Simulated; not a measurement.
# Bi4S4Cl4, a composed functional: a self-consistent calculation at fixed positions

Program: an electronic-structure code (development build), plane waves with its own PAW datasets. The cell is a known structure type with other elements put in, at an estimated volume, with no exact symmetry. It was generated, and needn't be a real material.

## Input

Lengths are in Å, energies in eV and positions fractional. Keys for the starting density, mixing and convergence are left out.

```yaml
crystal:
  lattice:
    - [8.05190818, 0.00210928, -0.06425929]
    - [0.00255104, 9.70384002, -0.05061958]
    - [-0.03212965, -0.02092621, 3.97290128]
  atoms:
    - { symbol: Bi, position: [0.18087, 0.128271, 0.255377] }
    - { symbol: Bi, position: [0.869738, 0.83518, 0.847339] }
    - { symbol: Bi, position: [0.656531, 0.372461, 0.261393] }
    - { symbol: Bi, position: [0.342013, 0.643131, 0.847039] }
    - { symbol: S, position: [0.817632, 0.015403, 0.328137] }
    - { symbol: S, position: [0.206727, 0.962388, 0.710062] }
    - { symbol: S, position: [0.338138, 0.480538, 0.251224] }
    - { symbol: S, position: [0.76013, 0.521804, 0.728407] }
    - { symbol: Cl, position: [0.462814, 0.803445, 0.30279] }
    - { symbol: Cl, position: [0.53524, 0.157608, 0.675115] }
    - { symbol: Cl, position: [0.992453, 0.684178, 0.275394] }
    - { symbol: Cl, position: [0.01681, 0.338716, 0.769805] }
kpoints:
  mp_grid: { grid: [3, 2, 5], shift: [0.0, 0.5, 0.5] }
magnetization:
  spin_polarized: false
scf:
  occupations: { method: fermi_dirac }
  lower_state_search: "off"
hamiltonian:
  pseudopotentials: { kind: paw }
  xc: { exchange: { rpw86: 0.65, b88: 0.35 }, correlation: lyp }
total_charge: 2
basis:
  ecutwfc: 420
```

## Result

- Free energy: -57848.0376 eV per cell, -4820.6698 eV per atom (its zero depends on the PAW datasets)
- Energy extrapolated to zero smearing: -57847.9050 eV per cell
- Valence electrons: 110
- k-points at the start of the run: 15
- Spin: not polarised

Electrons near each atom are the smooth valence density's integral over a sphere (radii in Å: Bi 1.40, S 1.32, Cl 1.28). The spheres may overlap, only waves up to 11 Å⁻¹ are summed, and the values aren't ionic charges.

| Atom | Electrons |
|---|---|
| Bi 1 | 12.54 |
| Bi 2 | 12.61 |
| Bi 3 | 12.58 |
| Bi 4 | 12.74 |
| S 5 | 5.08 |
| S 6 | 5.24 |
| S 7 | 5.40 |
| S 8 | 5.17 |
| Cl 9 | 6.17 |
| Cl 10 | 6.07 |
| Cl 11 | 6.23 |
| Cl 12 | 6.04 |

Long-wave Fourier components of the smooth valence density, as its integral over the cell times exp(-iG·r), in electrons:

| h k l | d, Å | Re | Im |
|---|---|---|---|
| 0 1 0 | 9.703 | -1.99 | 4.73 |
| 1 0 0 | 8.051 | 1.47 | -2.37 |
| 1 1 0 | 6.197 | 13.4 | -0.74 |
| 1 -1 0 | 6.195 | 10.1 | -7.55 |
| 0 2 0 | 4.852 | -4.43 | -0.72 |
| 1 2 0 | 4.156 | -27.1 | 3.09 |
| 1 -2 0 | 4.155 | 24.8 | -3.80 |
| 2 0 0 | 4.026 | -8.03 | 6.64 |
| 0 0 1 | 3.972 | 3.23 | -3.57 |
| 2 1 0 | 3.719 | -30.5 | 1.17 |
| 2 -1 0 | 3.718 | 29.8 | -5.68 |
| 0 1 -1 | 3.690 | 9.05 | 8.75 |
| 0 1 1 | 3.663 | -16.8 | 8.28 |
| 1 0 -1 | 3.585 | 4.52 | -6.18 |

This state isn't known to be the ground state.
